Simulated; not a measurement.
# PtCoO2, r2SCAN +U: a self-consistent calculation at fixed positions

Program: an electronic-structure code (development build), plane waves with its own PAW datasets. The cell is a known structure type with other elements put in, then strained and with its atoms displaced. It was generated, and needn't be a real material.

## Input

Lengths are in Å, energies in eV and positions fractional. Keys for the starting density, mixing and convergence are left out.

```yaml
crystal:
  lattice:
    - [1.397755, 2.497368, -0.125863]
    - [-1.391793, 2.493926, -0.086958]
    - [-0.083489, -1.921171, 6.087402]
  atoms:
    - { symbol: Pt, position: [0.058933, 0.963673, 0.017997] }
    - { symbol: Co, position: [0.535493, 0.61449, 0.513078] }
    - { symbol: O, position: [0.091414, 0.119083, 0.385179] }
    - { symbol: O, position: [0.892729, 0.926412, 0.645915] }
kpoints:
  mp_grid: { grid: [7, 7, 3], shift: [0.5, 0.0, 0.0] }
magnetization:
  spin_polarized: true
scf:
  occupations: { method: fermi_dirac, width: 0.0339 }
hamiltonian:
  pseudopotentials: { kind: paw }
  xc: r2scan
  hubbard:
    projectors: all-electron-ortho-atomic
    sites:
      - { species: Co, l: d, u_eff: 3.26 }
      - { species: O, l: p, u_eff: 3.65 }
basis:
  ecutwfc: 500
```

## Result

- Free energy: -18796.1315 eV per cell, -4699.0329 eV per atom (its zero depends on the PAW datasets)
- Energy extrapolated to zero smearing: -18796.1299 eV per cell
- Valence electrons: 47
- k-points at the start of the run: 74
- Spin: collinear
- Total spin moment of the cell: about 0.1 μB

Electrons near each atom are the smooth valence density's integral over a sphere (radii in Å: Pt 1.40, Co 1.39, O 0.95). The spheres may overlap, only waves up to 11 Å⁻¹ are summed, and the values aren't ionic charges. The spin moments are the program's own, from other spheres that don't overlap.

| Atom | Electrons | Spin moment, μB |
|---|---|---|
| Pt 1 | 16.77 | 0.04 |
| Co 2 | 19.80 | 0.01 |
| O 3 | 6.07 | -0.01 |
| O 4 | 5.97 | 0.01 |

Long-wave Fourier components of the smooth valence density, as its integral over the cell times exp(-iG·r), in electrons:

| h k l | d, Å | Re | Im |
|---|---|---|---|
| 0 0 1 | 5.998 | -7.42 | 0.25 |
| 0 0 2 | 2.999 | 22.3 | -4.36 |
| 1 1 -1 | 2.494 | 5.07 | 8.25 |
| 0 1 0 | 2.405 | 6.04 | 8.24 |
| 1 0 0 | 2.391 | 3.11 | -0.25 |
| 1 0 -1 | 2.389 | 17.9 | -3.76 |
| 0 1 -1 | 2.359 | 15.3 | -3.62 |
| 1 1 0 | 2.348 | 16.8 | -10.1 |
| 1 1 -2 | 2.261 | 8.38 | -7.45 |
| 0 1 1 | 2.124 | 7.69 | -4.93 |
| 1 0 1 | 2.084 | 9.15 | -5.88 |
| 1 0 -2 | 2.080 | -7.05 | -1.43 |
| 0 1 -2 | 2.032 | -6.18 | 7.75 |
| 0 0 3 | 1.999 | 1.53 | -1.25 |

This state isn't known to be the ground state.
